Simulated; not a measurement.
# Hg8I4O4, r2SCAN: a self-consistent calculation at fixed positions

Program: an electronic-structure code (development build), plane waves with its own PAW datasets. The cell is a known structure type with other elements put in, at an estimated volume, with no exact symmetry. It was generated, and needn't be a real material. It carries a charge of -2 e.

## Input

Lengths are in Å, energies in eV and positions fractional. Keys for the starting density, mixing and convergence are left out.

```yaml
crystal:
  lattice:
    - [0.02033396, 6.92371743, 0.03420172]
    - [8.89959392, -3.43622202, -0.10977315]
    - [1.43427034, -0.02822991, -6.64693599]
  atoms:
    - { symbol: Hg, position: [0.768363, 0.817538, 0.788374] }
    - { symbol: Hg, position: [0.871094, 0.158691, 0.747311] }
    - { symbol: Hg, position: [0.245068, 0.159413, 0.218201] }
    - { symbol: Hg, position: [0.085394, 0.889737, 0.261328] }
    - { symbol: Hg, position: [0.313437, 0.488376, 0.784526] }
    - { symbol: Hg, position: [0.833124, 0.480754, 0.749163] }
    - { symbol: Hg, position: [0.625416, 0.508902, 0.165607] }
    - { symbol: Hg, position: [0.102848, 0.466848, 0.305376] }
    - { symbol: I, position: [0.503166, 0.244934, 0.634196] }
    - { symbol: I, position: [0.213065, 0.781855, 0.880143] }
    - { symbol: I, position: [0.56395, 0.768901, 0.353245] }
    - { symbol: I, position: [0.788945, 0.232964, 0.187897] }
    - { symbol: O, position: [0.678156, 0.595446, 0.824209] }
    - { symbol: O, position: [0.071461, 0.408894, 0.670961] }
    - { symbol: O, position: [0.323564, 0.378876, 0.159472] }
    - { symbol: O, position: [0.914511, 0.598876, 0.389056] }
kpoints:
  mp_grid: { grid: [3, 2, 3], shift: [0.0, 0.5, 0.0] }
magnetization:
  spin_polarized: false
scf:
  occupations: { method: fermi_dirac, width: 0.0121 }
  lower_state_search: "off"
hamiltonian:
  pseudopotentials: { kind: paw }
  xc: r2scan
total_charge: -2
basis:
  ecutwfc: 500
```

## Result

- Free energy: -142979.3333 eV per cell, -8936.2083 eV per atom (its zero depends on the PAW datasets)
- Energy extrapolated to zero smearing: -142979.3329 eV per cell
- Valence electrons: 254
- k-points at the start of the run: 9
- Spin: not polarised

Electrons near each atom are the smooth valence density's integral over a sphere (radii in Å: Hg 1.40, I 1.40, O 0.95). The spheres may overlap, only waves up to 11 Å⁻¹ are summed, and the values aren't ionic charges.

| Atom | Electrons |
|---|---|
| Hg 1 | 18.75 |
| Hg 2 | 18.60 |
| Hg 3 | 18.99 |
| Hg 4 | 18.66 |
| Hg 5 | 18.95 |
| Hg 6 | 18.92 |
| Hg 7 | 18.69 |
| Hg 8 | 18.58 |
| I 9 | 15.21 |
| I 10 | 15.16 |
| I 11 | 15.15 |
| I 12 | 15.21 |
| O 13 | 5.80 |
| O 14 | 5.82 |
| O 15 | 5.76 |
| O 16 | 5.49 |

Long-wave Fourier components of the smooth valence density, as the integral over the cell of the density times exp(-iG·r), in electrons:

| h k l | d, Å | Re | Im |
|---|---|---|---|
| 0 1 0 | 8.690 | -43.2 | -9.61 |
| 0 0 1 | 6.631 | 9.06 | 0.25 |
| 1 0 0 | 6.449 | 17.1 | 11.3 |
| 1 -1 0 | 6.415 | 13.7 | -2.93 |
| 0 1 1 | 5.944 | -6.55 | -5.69 |
| 1 -1 -1 | 4.835 | 27.6 | 6.24 |
| 1 0 1 | 4.801 | -30.3 | -4.21 |
| 0 1 -1 | 4.786 | 3.80 | 16.3 |
| 1 0 -1 | 4.464 | 28.7 | -0.92 |
| 1 1 0 | 4.460 | 6.28 | -6.03 |
| 1 -2 0 | 4.426 | 3.68 | -22.9 |
| 1 -1 1 | 4.415 | -7.86 | -17.5 |
| 0 2 0 | 4.345 | -3.81 | 13.9 |
| 0 2 1 | 4.070 | 4.73 | -3.07 |

This state isn't known to be the ground state.
